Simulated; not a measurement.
# F4S2Tm3, r2SCAN: a self-consistent calculation at fixed positions

Program: an electronic-structure code (development build), plane waves with its own PAW datasets. The cell is a known structure type with other elements put in, at an estimated volume. It was generated, and needn't be a real material.

## Input

Lengths are in Å, energies in eV and positions fractional. Keys for the starting density, mixing and convergence are left out.

```yaml
crystal:
  lattice:
    - [0.0, 3.84435028, 0.0]
    - [3.84435028, 0.0, 0.0]
    - [1.92217514, 1.92217514, -9.41671445]
  atoms:
    - { symbol: F, position: [0.9201, 0.4201, 0.1598], spin: 0.0 }
    - { symbol: F, position: [0.4201, 0.9201, 0.1598], spin: 0.0 }
    - { symbol: F, position: [0.0799, 0.5799, 0.8402], spin: 0.0 }
    - { symbol: F, position: [0.5799, 0.0799, 0.8402], spin: 0.0 }
    - { symbol: S, position: [0.1913, 0.1913, 0.6174], spin: 0.0 }
    - { symbol: S, position: [0.8087, 0.8087, 0.3826], spin: 0.0 }
    - { symbol: Tm, position: [0.0, 0.0, 0.0], spin: 2.0 }
    - { symbol: Tm, position: [0.34054, 0.34054, 0.31892], spin: 2.0 }
    - { symbol: Tm, position: [0.65946, 0.65946, 0.68108], spin: 2.0 }
kpoints:
  mp_grid: { grid: [5, 5, 2], shift: [0.5, 0.5, 0.0] }
magnetization:
  spin_polarized: true
scf:
  occupations: { method: fermi_dirac }
hamiltonian:
  pseudopotentials: { kind: paw }
  xc: r2scan
basis:
  ecutwfc: 500
```

## Result

- Free energy: -43838.9030 eV per cell, -4870.9892 eV per atom (its zero depends on the PAW datasets)
- Energy extrapolated to zero smearing: -43838.8150 eV per cell
- Valence electrons: 109
- k-points at the start of the run: 26 (the crystal's symmetry wasn't imposed)
- Spin: collinear
- Total spin moment of the cell: about 5.0 μB

Electrons near each atom are the smooth valence density's integral over a sphere (radii in Å: F 0.96, S 1.32, Tm 1.40). The spheres may overlap, only waves up to 11 Å⁻¹ are summed, and the values aren't ionic charges. The spin moments are the program's own, from other spheres that don't overlap.

| Atom | Electrons | Spin moment, μB |
|---|---|---|
| F 1 | 6.75 | 0.00 |
| F 2 | 6.75 | 0.00 |
| F 3 | 6.75 | 0.00 |
| F 4 | 6.75 | 0.00 |
| S 5 | 5.52 | 0.02 |
| S 6 | 5.52 | 0.02 |
| Tm 7 | 20.64 | 1.44 |
| Tm 8 | 20.69 | 1.74 |
| Tm 9 | 20.69 | 1.74 |

Long-wave Fourier components of the smooth valence density, as its integral over the cell times exp(-iG·r), in electrons:

| h k l | d, Å | Re | Im |
|---|---|---|---|
| 0 0 1 | 9.417 | 9.75 | 0.00 |
| 0 0 2 | 4.708 | -15.6 | 0.00 |
| 0 1 0 | 3.767 | 1.50 | 0.00 |
| 0 1 1 | 3.767 | 1.50 | 0.00 |
| 1 0 0 | 3.767 | 1.50 | 0.00 |
| 1 0 1 | 3.767 | 1.50 | 0.00 |
| 0 1 2 | 3.279 | 43.5 | 0.00 |
| 0 1 -1 | 3.279 | 43.5 | 0.00 |
| 1 0 2 | 3.279 | 43.5 | 0.00 |
| 1 0 -1 | 3.279 | 43.5 | 0.00 |
| 0 0 3 | 3.139 | 28.2 | 0.00 |
| 1 1 1 | 2.718 | 28.0 | 0.00 |
| 1 -1 0 | 2.718 | 28.0 | 0.00 |
| 0 1 3 | 2.691 | 10.5 | 0.00 |

This state isn't known to be the ground state. An open f shell has many self-consistent states, and a run often ends in a higher one.
